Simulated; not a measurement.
# TeIBiSb2Mn2Pd4, PBE: a self-consistent calculation at fixed positions

Program: an electronic-structure code (development build), plane waves with its own PAW datasets. The cell is a stack of two films. It was generated, and needn't be a real material.

## Input

Lengths are in Å, energies in eV and positions fractional. Keys for the starting density, mixing and convergence are left out.

```yaml
crystal:
  lattice:
    - [6.642209, -0.112185, 0.00149]
    - [0.075206, -4.433701, 0.071717]
    - [0.001978, -0.142081, 8.681241]
  atoms:
    - { symbol: Te, position: [0.449661, 0.054927, 0.355735] }
    - { symbol: I, position: [0.719103, 0.580941, 0.246618] }
    - { symbol: Bi, position: [0.043455, 0.101977, 0.069528] }
    - { symbol: Sb, position: [0.433717, 0.349059, 0.602906] }
    - { symbol: Sb, position: [0.979106, 0.822582, 0.830612] }
    - { symbol: Mn, position: [0.980824, 0.361699, 0.601159] }
    - { symbol: Mn, position: [0.444485, 0.829651, 0.848304] }
    - { symbol: Pd, position: [0.726831, 0.846171, 0.57893] }
    - { symbol: Pd, position: [0.186821, 0.333185, 0.84533] }
    - { symbol: Pd, position: [0.218681, 0.823242, 0.578485] }
    - { symbol: Pd, position: [0.703895, 0.314944, 0.842575] }
kpoints:
  mp_grid: { grid: [3, 4, 2], shift: [0.5, 0.0, 0.5] }
magnetization:
  spin_polarized: false
scf:
  occupations: { method: gaussian, width: 0.0362 }
  lower_state_search: "off"
hamiltonian:
  pseudopotentials: { kind: paw }
  xc: pbe
basis:
  ecutwfc: 420
```

## Result

- Free energy: -75539.2126 eV per cell, -6867.2011 eV per atom (its zero depends on the PAW datasets)
- Energy extrapolated to zero smearing: -75539.2011 eV per cell
- Valence electrons: 180
- k-points at the start of the run: 12
- Spin: not polarised

Electrons near each atom are the smooth valence density's integral over a sphere (radii in Å: Te 1.40, I 1.40, Bi 1.40, Sb 1.40, Mn 1.40, Pd 1.40). The spheres may overlap, only waves up to 11 Å⁻¹ are summed, and the values aren't ionic charges.

| Atom | Electrons |
|---|---|
| Te 1 | 14.20 |
| I 2 | 15.06 |
| Bi 3 | 13.08 |
| Sb 4 | 13.34 |
| Sb 5 | 13.42 |
| Mn 6 | 14.26 |
| Mn 7 | 14.07 |
| Pd 8 | 17.23 |
| Pd 9 | 17.73 |
| Pd 10 | 17.49 |
| Pd 11 | 17.22 |

Long-wave Fourier components of the smooth valence density, as its integral over the cell times exp(-iG·r), in electrons:

| h k l | d, Å | Re | Im |
|---|---|---|---|
| 0 0 1 | 8.678 | -14.9 | 51.7 |
| 1 0 0 | 6.639 | 0.36 | 1.02 |
| 1 0 -1 | 5.274 | 2.58 | -10.0 |
| 1 0 1 | 5.272 | 28.2 | 11.6 |
| 0 1 0 | 4.430 | 6.69 | -2.78 |
| 0 0 2 | 4.339 | -7.36 | 4.07 |
| 0 1 1 | 3.999 | 1.31 | -17.2 |
| 0 1 -1 | 3.895 | -5.46 | -8.38 |
| 1 1 0 | 3.744 | -10.6 | -17.2 |
| 1 0 -2 | 3.633 | 7.89 | 6.64 |
| 1 0 2 | 3.631 | 11.2 | -32.7 |
| 1 -1 0 | 3.629 | 2.26 | -7.49 |
| 1 1 1 | 3.472 | 0.31 | -2.14 |
| 1 1 -1 | 3.404 | 27.8 | -19.4 |

This state isn't known to be the ground state.
